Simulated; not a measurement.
# Ni4Cs4S8Se, a composed functional: a self-consistent calculation at fixed positions

Program: an electronic-structure code (development build), plane waves with its own PAW datasets. The cell is a crystal's, with a point defect. It was generated, and needn't be a real material.

## Input

Lengths are in Å, energies in eV and positions fractional. Keys for the starting density, mixing and convergence are left out.

```yaml
crystal:
  lattice:
    - [3.651702, 6.261023, 0.002317]
    - [4.873484, 0.100165, 5.56321]
    - [5.97063, -6.293704, -5.901956]
  atoms:
    - { symbol: Ni, position: [0.364579, 0.629815, 0.368969], spin: 2.0 }
    - { symbol: Ni, position: [0.885545, 0.076748, 0.847037], spin: 2.0 }
    - { symbol: Ni, position: [0.13812, 0.841001, 0.12429], spin: 2.0 }
    - { symbol: Ni, position: [0.610089, 0.355521, 0.644643], spin: 2.0 }
    - { symbol: Cs, position: [0.399345, 0.923748, 0.711423] }
    - { symbol: Cs, position: [0.918286, 0.416685, 0.191317] }
    - { symbol: Cs, position: [0.099953, 0.555465, 0.80835] }
    - { symbol: Cs, position: [0.583208, 0.025484, 0.298534] }
    - { symbol: S, position: [0.714942, 0.578475, 0.51037] }
    - { symbol: S, position: [0.150303, 0.106786, 0.976139] }
    - { symbol: S, position: [0.365447, 0.544567, 0.164615] }
    - { symbol: S, position: [0.85228, 0.039661, 0.655201] }
    - { symbol: S, position: [0.820197, 0.923916, 0.033232] }
    - { symbol: S, position: [0.311119, 0.423134, 0.531979] }
    - { symbol: S, position: [0.141873, 0.927968, 0.346208] }
    - { symbol: S, position: [0.66776, 0.402639, 0.871308] }
    - { symbol: Se, position: [0.13622, 0.790375, 0.510884] }
kpoints:
  mp_grid: { grid: [3, 3, 2], shift: [0.5, 0.5, 0.5] }
magnetization:
  spin_polarized: true
scf:
  occupations: { method: fermi_dirac }
hamiltonian:
  pseudopotentials: { kind: paw }
  xc: { exchange: r2scan, correlation: pbesol }
basis:
  ecutwfc: 500
```

## Result

- Free energy: -58943.8347 eV per cell, -3467.2844 eV per atom (its zero depends on the PAW datasets)
- Energy extrapolated to zero smearing: -58943.7161 eV per cell
- Valence electrons: 172
- k-points at the start of the run: 9
- Spin: collinear
- Total spin moment of the cell: about 3.9 μB

Electrons near each atom are the smooth valence density's integral over a sphere (radii in Å: Ni 1.38, Cs 1.40, S 1.32, Se 1.40). The spheres may overlap, only waves up to 11 Å⁻¹ are summed, and the values aren't ionic charges. The spin moments are the program's own, from other spheres that don't overlap.

| Atom | Electrons | Spin moment, μB |
|---|---|---|
| Ni 1 | 17.60 | 1.17 |
| Ni 2 | 17.86 | -1.17 |
| Ni 3 | 17.52 | 1.28 |
| Ni 4 | 17.46 | 1.33 |
| Cs 5 | 6.73 | 0.00 |
| Cs 6 | 6.68 | 0.00 |
| Cs 7 | 6.70 | 0.01 |
| Cs 8 | 6.67 | 0.00 |
| S 9 | 5.14 | 0.41 |
| S 10 | 5.30 | -0.10 |
| S 11 | 5.37 | 0.23 |
| S 12 | 5.53 | -0.04 |
| S 13 | 5.30 | 0.05 |
| S 14 | 5.37 | 0.16 |
| S 15 | 5.61 | 0.07 |
| S 16 | 5.21 | 0.08 |
| Se 17 | 15.29 | -0.01 |

Long-wave Fourier components of the smooth valence density, as its integral over the cell times exp(-iG·r), in electrons:

| h k l | d, Å | Re | Im |
|---|---|---|---|
| 0 0 1 | 10.204 | -13.6 | 4.67 |
| 0 1 0 | 6.943 | 6.06 | 19.2 |
| 1 0 0 | 6.629 | 11.5 | -14.2 |
| 1 0 -1 | 6.242 | 60.6 | 9.11 |
| 1 1 0 | 5.903 | 77.4 | 16.1 |
| 0 1 1 | 5.810 | 56.2 | -6.61 |
| 0 1 -1 | 5.673 | -8.33 | -17.2 |
| 1 1 -1 | 5.562 | -6.77 | -9.26 |
| 0 0 2 | 5.102 | -3.64 | -4.21 |
| 1 0 1 | 5.060 | -4.09 | 11.9 |
| 1 1 1 | 4.753 | -14.9 | -1.78 |
| 1 0 -2 | 4.575 | 9.97 | -13.5 |
| 1 1 -2 | 4.257 | 0.38 | 5.41 |
| 0 1 2 | 4.162 | -1.73 | 19.3 |

This state isn't known to be the ground state.
